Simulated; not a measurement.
# Ir4Yb4, PBE: a self-consistent calculation at fixed positions

Program: an electronic-structure code (development build), plane waves with its own PAW datasets. The cell is strained, with displaced atoms. It was generated, and needn't be a real material.

## Input

Lengths are in Å, energies in eV and positions fractional. Keys for the starting density, mixing and convergence are left out.

```yaml
crystal:
  lattice:
    - [6.734567, -0.232384, 0.071114]
    - [-0.232384, 7.223315, 0.001729]
    - [0.035557, 0.000864, 3.288663]
  atoms:
    - { symbol: Ir, position: [0.232605, 0.231199, 0.479859] }
    - { symbol: Ir, position: [0.237283, 0.70556, 0.505487] }
    - { symbol: Ir, position: [0.751145, 0.245817, 0.463928] }
    - { symbol: Ir, position: [0.739525, 0.766718, 0.475982] }
    - { symbol: Yb, position: [0.982343, 0.979434, 0.011702] }
    - { symbol: Yb, position: [0.98342, 0.462218, 0.072888] }
    - { symbol: Yb, position: [0.460105, 0.980536, 0.003302] }
    - { symbol: Yb, position: [0.484369, 0.495005, 0.007604] }
kpoints:
  mp_grid: { grid: [3, 3, 6], shift: [0.0, 0.5, 0.5] }
magnetization:
  spin_polarized: false
scf:
  occupations: { method: fermi_dirac }
  lower_state_search: "off"
hamiltonian:
  pseudopotentials: { kind: paw }
  xc: pbe
basis:
  ecutwfc: 420
```

## Result

- Free energy: -102923.8440 eV per cell, -12865.4805 eV per atom (its zero depends on the PAW datasets)
- Energy extrapolated to zero smearing: -102923.4717 eV per cell
- Valence electrons: 164
- k-points at the start of the run: 27
- Spin: not polarised

Electrons near each atom are the smooth valence density's integral over a sphere (radii in Å: Ir 1.40, Yb 1.40). The spheres may overlap, only waves up to 11 Å⁻¹ are summed, and the values aren't ionic charges.

| Atom | Electrons |
|---|---|
| Ir 1 | 15.90 |
| Ir 2 | 15.90 |
| Ir 3 | 15.92 |
| Ir 4 | 15.88 |
| Yb 5 | 22.27 |
| Yb 6 | 22.37 |
| Yb 7 | 22.17 |
| Yb 8 | 22.18 |

Long-wave Fourier components of the smooth valence density, as its integral over the cell times exp(-iG·r), in electrons:

| h k l | d, Å | Re | Im |
|---|---|---|---|
| 0 1 0 | 7.211 | -0.14 | -0.92 |
| 1 0 0 | 6.722 | 2.54 | -2.77 |
| 1 -1 0 | 5.089 | 0.38 | 6.63 |
| 1 1 0 | 4.761 | 1.29 | -4.19 |
| 0 2 0 | 3.606 | 24.9 | 11.4 |
| 2 0 0 | 3.361 | 22.8 | 13.9 |
| 0 0 1 | 3.288 | 24.4 | -15.3 |
| 1 -2 0 | 3.269 | 7.40 | -10.4 |
| 2 -1 0 | 3.127 | -1.61 | 5.19 |
| 1 2 0 | 3.093 | -12.3 | 2.04 |
| 0 1 1 | 2.994 | -1.77 | 6.11 |
| 0 1 -1 | 2.990 | 5.99 | -5.56 |
| 1 0 1 | 2.979 | 0.96 | -9.45 |
| 2 1 0 | 2.972 | -0.97 | 4.80 |

This state isn't known to be the ground state.
